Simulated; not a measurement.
# In3U, a composed functional: a self-consistent calculation at fixed positions

Program: an electronic-structure code (development build), plane waves with its own PAW datasets. The cell matches entry 1538102 of the Crystallography Open Database, at 1.050 times its volume per atom.

## Input

Lengths are in Å, energies in eV and positions fractional. Keys for the starting density, mixing and convergence are left out.

```yaml
crystal:
  lattice:
    - [4.670698, 0.0, 0.0]
    - [0.0, 4.670698, 0.0]
    - [0.0, 0.0, 4.670698]
  atoms:
    - { symbol: In, position: [0.0, 0.5, 0.5] }
    - { symbol: In, position: [0.5, 0.0, 0.5] }
    - { symbol: In, position: [0.5, 0.5, 0.0] }
    - { symbol: U, position: [0.0, 0.0, 0.0] }
kpoints:
  mp_grid: { grid: [4, 4, 4], shift: [0.5, 0.5, 0.5] }
magnetization:
  spin_polarized: false
scf:
  occupations: { method: fermi_dirac, width: 0.0116 }
  lower_state_search: "off"
hamiltonian:
  pseudopotentials: { kind: paw }
  xc:
    exchange: { pbe: { weight: 1.0, kappa: 0.645, mu: 0.249 } }
    correlation: lda
basis:
  ecutwfc: 420
```

## Result

- Free energy: -31264.8165 eV per cell, -7816.2041 eV per atom (its zero depends on the PAW datasets)
- Energy extrapolated to zero smearing: -31264.8119 eV per cell
- Valence electrons: 53
- k-points at the start of the run: 4
- Spin: not polarised

Electrons near each atom are the smooth valence density's integral over a sphere (radii in Å: In 1.40, U 1.40). The spheres may overlap, only waves up to 11 Å⁻¹ are summed, and the values aren't ionic charges.

| Atom | Electrons |
|---|---|
| In 1 | 11.55 |
| In 2 | 11.55 |
| In 3 | 11.55 |
| U 4 | 10.88 |

Long-wave Fourier components of the smooth valence density, as the integral over the cell of the density times exp(-iG·r), in electrons:

| h k l | d, Å | Re | Im |
|---|---|---|---|
| 0 0 1 | 4.671 | -0.88 | 0.00 |
| 0 1 0 | 4.671 | -0.88 | 0.00 |
| 1 0 0 | 4.671 | -0.88 | 0.00 |
| 0 1 1 | 3.303 | -2.00 | 0.00 |
| 0 1 -1 | 3.303 | -2.00 | 0.00 |
| 1 0 1 | 3.303 | -2.00 | 0.00 |
| 1 0 -1 | 3.303 | -2.00 | 0.00 |
| 1 1 0 | 3.303 | -2.00 | 0.00 |
| 1 -1 0 | 3.303 | -2.00 | 0.00 |
| 1 1 1 | 2.697 | 25.0 | 0.00 |
| 1 1 -1 | 2.697 | 25.0 | 0.00 |
| 1 -1 1 | 2.697 | 25.0 | 0.00 |
| 1 -1 -1 | 2.697 | 25.0 | 0.00 |
| 0 0 2 | 2.335 | 20.7 | 0.00 |

This state isn't known to be the ground state.
